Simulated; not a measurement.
# Ba4Sb3MgZn2, r2SCAN0: a self-consistent calculation at fixed positions

Program: an electronic-structure code (development build), plane waves with its own PAW datasets. The cell is a crystal's, with a point defect. It was generated, and needn't be a real material.

## Input

Lengths are in Å, energies in eV and positions fractional. Keys for the starting density, mixing and convergence are left out.

```yaml
crystal:
  lattice:
    - [0.002474, 0.016293, 6.848323]
    - [7.031217, -3.615099, 3.418255]
    - [6.967616, 3.494977, -3.413231]
  atoms:
    - { symbol: Ba, position: [0.27505, 0.082875, 0.655525] }
    - { symbol: Ba, position: [0.699832, 0.919073, 0.351973] }
    - { symbol: Ba, position: [0.220377, 0.641787, 0.088319] }
    - { symbol: Ba, position: [0.810518, 0.349061, 0.958043] }
    - { symbol: Sb, position: [0.298533, 0.839004, 0.404178] }
    - { symbol: Sb, position: [0.7107, 0.189979, 0.600143] }
    - { symbol: Sb, position: [0.203648, 0.416076, 0.844127] }
    - { symbol: Mg, position: [0.728445, 0.628605, 0.132466] }
    - { symbol: Zn, position: [0.292382, 0.439703, 0.518925] }
    - { symbol: Zn, position: [0.767354, 0.49114, 0.498224] }
kpoints:
  mp_grid: { grid: [2, 2, 2], shift: [0, 0, 0] }
magnetization:
  spin_polarized: false
scf:
  occupations: { method: fermi_dirac }
hamiltonian:
  pseudopotentials: { kind: paw }
  xc: r2scan0
basis:
  ecutwfc: 500
```

## Result

The hybrid ran on the mesh above. Its free energy and density were then corrected to a 4×3×3 mesh, by adding the change that an r2SCAN run showed between the two meshes.

- Free energy: -51936.4801 eV per cell, -5193.6480 eV per atom (its zero depends on the PAW datasets)
- Valence electrons: 119
- k-points at the start of the run: 8
- Spin: not polarised

Electrons near each atom are the smooth valence density's integral over a sphere (radii in Å: Ba 1.40, Sb 1.40, Mg 1.40, Zn 1.40). The spheres may overlap, only waves up to 11 Å⁻¹ are summed, and the values aren't ionic charges.

| Atom | Electrons |
|---|---|
| Ba 1 | 7.39 |
| Ba 2 | 7.37 |
| Ba 3 | 7.40 |
| Ba 4 | 7.35 |
| Sb 5 | 13.18 |
| Sb 6 | 13.31 |
| Sb 7 | 13.21 |
| Mg 8 | 8.97 |
| Zn 9 | 11.25 |
| Zn 10 | 11.24 |

Long-wave Fourier components of the smooth valence density, as its integral over the cell times exp(-iG·r), in electrons:

| h k l | d, Å | Re | Im |
|---|---|---|---|
| 0 1 1 | 6.999 | 20.2 | -0.73 |
| 0 1 0 | 6.395 | -22.9 | -6.04 |
| 0 0 1 | 6.306 | -25.0 | 3.99 |
| 1 1 0 | 6.153 | 0.89 | -1.75 |
| 1 0 -1 | 6.150 | 4.76 | -5.99 |
| 1 0 0 | 4.949 | -5.32 | -3.49 |
| 1 1 -1 | 4.926 | 1.60 | 4.49 |
| 1 -1 -1 | 4.063 | 15.1 | 6.92 |
| 1 2 0 | 4.052 | 23.5 | -5.17 |
| 1 1 1 | 4.019 | -20.8 | -1.50 |
| 1 0 -2 | 4.005 | -20.2 | 2.33 |
| 0 2 1 | 3.934 | -10.3 | -6.17 |
| 0 1 2 | 3.873 | -24.8 | -2.34 |
| 1 2 1 | 3.857 | -2.54 | 5.99 |

This state isn't known to be the ground state.
